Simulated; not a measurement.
# Y4Ru8Ge8, r2SCAN: a self-consistent calculation at fixed positions

Program: an electronic-structure code (development build), plane waves with its own PAW datasets. The cell is strained, with displaced atoms. It was generated, and needn't be a real material.

## Input

Lengths are in Å, energies in eV and positions fractional. Keys for the starting density, mixing and convergence are left out.

```yaml
crystal:
  lattice:
    - [2.152193, 2.147808, 5.016915]
    - [6.420334, -2.162937, -4.99485]
    - [2.118941, 6.372266, -4.972071]
  atoms:
    - { symbol: "Y", position: [0.996263, 0.995978, 0.001379] }
    - { symbol: "Y", position: [0.494763, 0.491731, 0.000806] }
    - { symbol: "Y", position: [0.756922, 0.258529, 0.494844] }
    - { symbol: "Y", position: [0.247395, 0.750634, 0.495214] }
    - { symbol: Ru, position: [0.199854, 0.064264, 0.635052] }
    - { symbol: Ru, position: [0.685016, 0.572898, 0.616188] }
    - { symbol: Ru, position: [0.93306, 0.312668, 0.126967] }
    - { symbol: Ru, position: [0.438325, 0.813673, 0.126226] }
    - { symbol: Ru, position: [0.55689, 0.187862, 0.866085] }
    - { symbol: Ru, position: [0.058818, 0.689719, 0.882409] }
    - { symbol: Ru, position: [0.316362, 0.44177, 0.371146] }
    - { symbol: Ru, position: [0.814779, 0.946912, 0.373078] }
    - { symbol: Ge, position: [0.224455, 0.16327, 0.305694] }
    - { symbol: Ge, position: [0.713796, 0.658265, 0.317761] }
    - { symbol: Ge, position: [0.963259, 0.403046, 0.812766] }
    - { symbol: Ge, position: [0.461196, 0.899217, 0.81727] }
    - { symbol: Ge, position: [0.534766, 0.0989, 0.191648] }
    - { symbol: Ge, position: [0.02871, 0.588295, 0.183027] }
    - { symbol: Ge, position: [0.29143, 0.342142, 0.684202] }
    - { symbol: Ge, position: [0.802737, 0.8477, 0.679302] }
kpoints:
  mp_grid: { grid: [3, 3, 3], shift: [0.0, 0.5, 0.0] }
magnetization:
  spin_polarized: false
scf:
  occupations: { method: fermi_dirac }
  lower_state_search: "off"
hamiltonian:
  pseudopotentials: { kind: paw }
  xc: r2scan
basis:
  ecutwfc: 500
```

## Result

- Free energy: -97001.3605 eV per cell, -4850.0680 eV per atom (its zero depends on the PAW datasets)
- Energy extrapolated to zero smearing: -97001.1797 eV per cell
- Valence electrons: 284
- k-points at the start of the run: 14
- Spin: not polarised

Electrons near each atom are the smooth valence density's integral over a sphere (radii in Å: Y 1.40, Ru 1.40, Ge 1.40). The spheres may overlap, only waves up to 11 Å⁻¹ are summed, and the values aren't ionic charges.

| Atom | Electrons |
|---|---|
| Y 1 | 8.69 |
| Y 2 | 8.70 |
| Y 3 | 8.71 |
| Y 4 | 8.68 |
| Ru 5 | 15.34 |
| Ru 6 | 15.34 |
| Ru 7 | 15.36 |
| Ru 8 | 15.30 |
| Ru 9 | 15.32 |
| Ru 10 | 15.34 |
| Ru 11 | 15.35 |
| Ru 12 | 15.33 |
| Ge 13 | 13.40 |
| Ge 14 | 13.51 |
| Ge 15 | 13.33 |
| Ge 16 | 13.45 |
| Ge 17 | 13.43 |
| Ge 18 | 13.52 |
| Ge 19 | 13.52 |
| Ge 20 | 13.51 |

Long-wave Fourier components of the smooth valence density, as its integral over the cell times exp(-iG·r), in electrons:

| h k l | d, Å | Re | Im |
|---|---|---|---|
| 0 0 1 | 7.822 | -0.16 | -1.76 |
| 0 1 0 | 7.532 | -0.35 | -0.88 |
| 0 1 1 | 6.612 | 0.01 | 1.61 |
| 1 0 0 | 5.553 | -0.90 | -0.31 |
| 1 -1 0 | 5.274 | 0.94 | -2.42 |
| 1 -1 -1 | 5.003 | -78.5 | -2.14 |
| 0 1 -1 | 4.710 | 1.13 | -2.28 |
| 1 0 -1 | 4.586 | 0.00 | -2.63 |
| 1 0 1 | 4.471 | 3.53 | -1.62 |
| 0 1 2 | 4.056 | -4.02 | 6.06 |
| 1 1 0 | 3.947 | -33.5 | 1.33 |
| 1 -1 1 | 3.934 | -32.4 | 0.79 |
| 0 2 1 | 3.933 | -34.6 | 0.37 |
| 0 0 2 | 3.911 | -35.6 | -0.11 |

This state isn't known to be the ground state.
